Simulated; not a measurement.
# Dy2Ca2Se6Zn2, r2SCAN: a self-consistent calculation at fixed positions

Program: an electronic-structure code (development build), plane waves with its own PAW datasets. The cell is a known structure type with other elements put in, then strained and with its atoms displaced. It was generated, and needn't be a real material.

## Input

Lengths are in Å, energies in eV and positions fractional. Keys for the starting density, mixing and convergence are left out.

```yaml
crystal:
  lattice:
    - [3.84602, 0.027219, 0.065085]
    - [1.870532, -7.621838, 0.049382]
    - [-0.171563, 0.023022, -10.647627]
  atoms:
    - { symbol: Dy, position: [0.97278, 0.998294, 0.002421] }
    - { symbol: Dy, position: [0.972688, 0.994036, 0.491183] }
    - { symbol: Ca, position: [0.747974, 0.512818, 0.75831] }
    - { symbol: Ca, position: [0.26906, 0.477724, 0.250847] }
    - { symbol: Se, position: [0.389591, 0.233841, 0.950958] }
    - { symbol: Se, position: [0.63246, 0.760236, 0.447375] }
    - { symbol: Se, position: [0.609487, 0.755734, 0.059837] }
    - { symbol: Se, position: [0.377842, 0.232861, 0.551434] }
    - { symbol: Se, position: [0.065543, 0.878567, 0.742034] }
    - { symbol: Se, position: [0.940301, 0.09624, 0.251815] }
    - { symbol: Zn, position: [0.459012, 0.07771, 0.751997] }
    - { symbol: Zn, position: [0.542482, 0.92505, 0.244947] }
kpoints:
  mp_grid: { grid: [5, 3, 2], shift: [0.5, 0.5, 0.5] }
magnetization:
  spin_polarized: false
scf:
  occupations: { method: fermi_dirac }
  lower_state_search: standard
hamiltonian:
  pseudopotentials: { kind: paw }
  xc: r2scan
basis:
  ecutwfc: 500
```

## Result

- Free energy: -64406.4021 eV per cell, -5367.2002 eV per atom (its zero depends on the PAW datasets)
- Energy extrapolated to zero smearing: -64406.0606 eV per cell
- Valence electrons: 180
- k-points at the start of the run: 15
- Spin: not polarised

Electrons near each atom are the smooth valence density's integral over a sphere (radii in Å: Dy 1.40, Ca 1.40, Se 1.40, Zn 1.40). The spheres may overlap, only waves up to 11 Å⁻¹ are summed, and the values aren't ionic charges.

| Atom | Electrons |
|---|---|
| Dy 1 | 18.07 |
| Dy 2 | 18.12 |
| Ca 3 | 8.22 |
| Ca 4 | 8.22 |
| Se 5 | 15.22 |
| Se 6 | 15.24 |
| Se 7 | 15.21 |
| Se 8 | 15.19 |
| Se 9 | 15.22 |
| Se 10 | 15.39 |
| Zn 11 | 11.43 |
| Zn 12 | 11.65 |

Long-wave Fourier components of the smooth valence density, as its integral over the cell times exp(-iG·r), in electrons:

| h k l | d, Å | Re | Im |
|---|---|---|---|
| 0 0 1 | 10.643 | -0.17 | -2.46 |
| 0 1 0 | 7.635 | 66.8 | 2.19 |
| 0 1 -1 | 6.218 | -10.1 | 1.33 |
| 0 1 1 | 6.190 | 7.98 | -3.37 |
| 0 0 2 | 5.322 | 13.3 | -0.56 |
| 0 1 -2 | 4.375 | 8.54 | -0.95 |
| 0 1 2 | 4.356 | 12.4 | -1.92 |
| 0 2 0 | 3.817 | 8.40 | 0.09 |
| 1 0 0 | 3.740 | -3.75 | 5.21 |
| 1 1 0 | 3.716 | -2.85 | 6.94 |
| 0 2 -1 | 3.599 | 3.90 | 2.21 |
| 0 2 1 | 3.588 | -2.78 | -5.60 |
| 1 0 -1 | 3.563 | -15.4 | -0.08 |
| 0 0 3 | 3.548 | -0.72 | -4.26 |

This state isn't known to be the ground state.
